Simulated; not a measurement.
# Ge2Mn2Ca, PBEsol: a self-consistent calculation at fixed positions

Program: an electronic-structure code (development build), plane waves with its own PAW datasets. The cell matches entry 7222693 of the Crystallography Open Database, at 1.045 times its volume per atom.

## Input

Lengths are in Å, energies in eV and positions fractional. Keys for the starting density, mixing and convergence are left out.

```yaml
crystal:
  lattice:
    - [0.0, 4.231599, 0.0]
    - [4.231599, 0.0, 0.0]
    - [2.1158, 2.1158, -5.52036]
  atoms:
    - { symbol: Ge, position: [0.381, 0.381, 0.238] }
    - { symbol: Ge, position: [0.619, 0.619, 0.762] }
    - { symbol: Mn, position: [0.75, 0.25, 0.5] }
    - { symbol: Mn, position: [0.25, 0.75, 0.5] }
    - { symbol: Ca, position: [0.0, 0.0, 0.0] }
kpoints:
  mp_grid: { grid: [5, 5, 3], shift: [0.0, 0.0, 0.0] }
magnetization:
  spin_polarized: false
scf:
  occupations: { method: fermi_dirac }
  lower_state_search: "off"
hamiltonian:
  pseudopotentials: { kind: paw }
  xc: pbesol
basis:
  ecutwfc: 420
```

## Result

- Free energy: -18038.0672 eV per cell, -3607.6134 eV per atom (its zero depends on the PAW datasets)
- Energy extrapolated to zero smearing: -18037.9122 eV per cell
- Valence electrons: 68
- k-points at the start of the run: 24
- Spin: not polarised

Electrons near each atom are the smooth valence density's integral over a sphere (radii in Å: Ge 1.40, Mn 1.40, Ca 1.40). The spheres may overlap, only waves up to 11 Å⁻¹ are summed, and the values aren't ionic charges.

| Atom | Electrons |
|---|---|
| Ge 1 | 13.08 |
| Ge 2 | 13.08 |
| Mn 3 | 14.33 |
| Mn 4 | 14.33 |
| Ca 5 | 8.41 |

Long-wave Fourier components of the smooth valence density, as its integral over the cell times exp(-iG·r), in electrons:

| h k l | d, Å | Re | Im |
|---|---|---|---|
| 0 0 1 | 5.520 | -16.8 | 0.00 |
| 0 1 0 | 3.951 | -9.42 | 0.00 |
| 1 0 0 | 3.951 | -9.42 | 0.00 |
| 0 1 1 | 3.951 | -9.41 | 0.00 |
| 1 0 1 | 3.951 | -9.41 | 0.00 |
| 1 1 1 | 2.992 | 4.15 | 0.00 |
| 1 -1 0 | 2.992 | 4.15 | 0.00 |
| 0 1 2 | 2.777 | 16.7 | 0.00 |
| 0 1 -1 | 2.777 | 16.7 | 0.00 |
| 1 0 2 | 2.777 | 16.7 | 0.00 |
| 1 0 -1 | 2.777 | 16.7 | 0.00 |
| 0 0 2 | 2.760 | 6.48 | 0.00 |
| 1 1 0 | 2.631 | 25.2 | 0.00 |
| 1 1 2 | 2.631 | 25.2 | 0.00 |

This state isn't known to be the ground state.
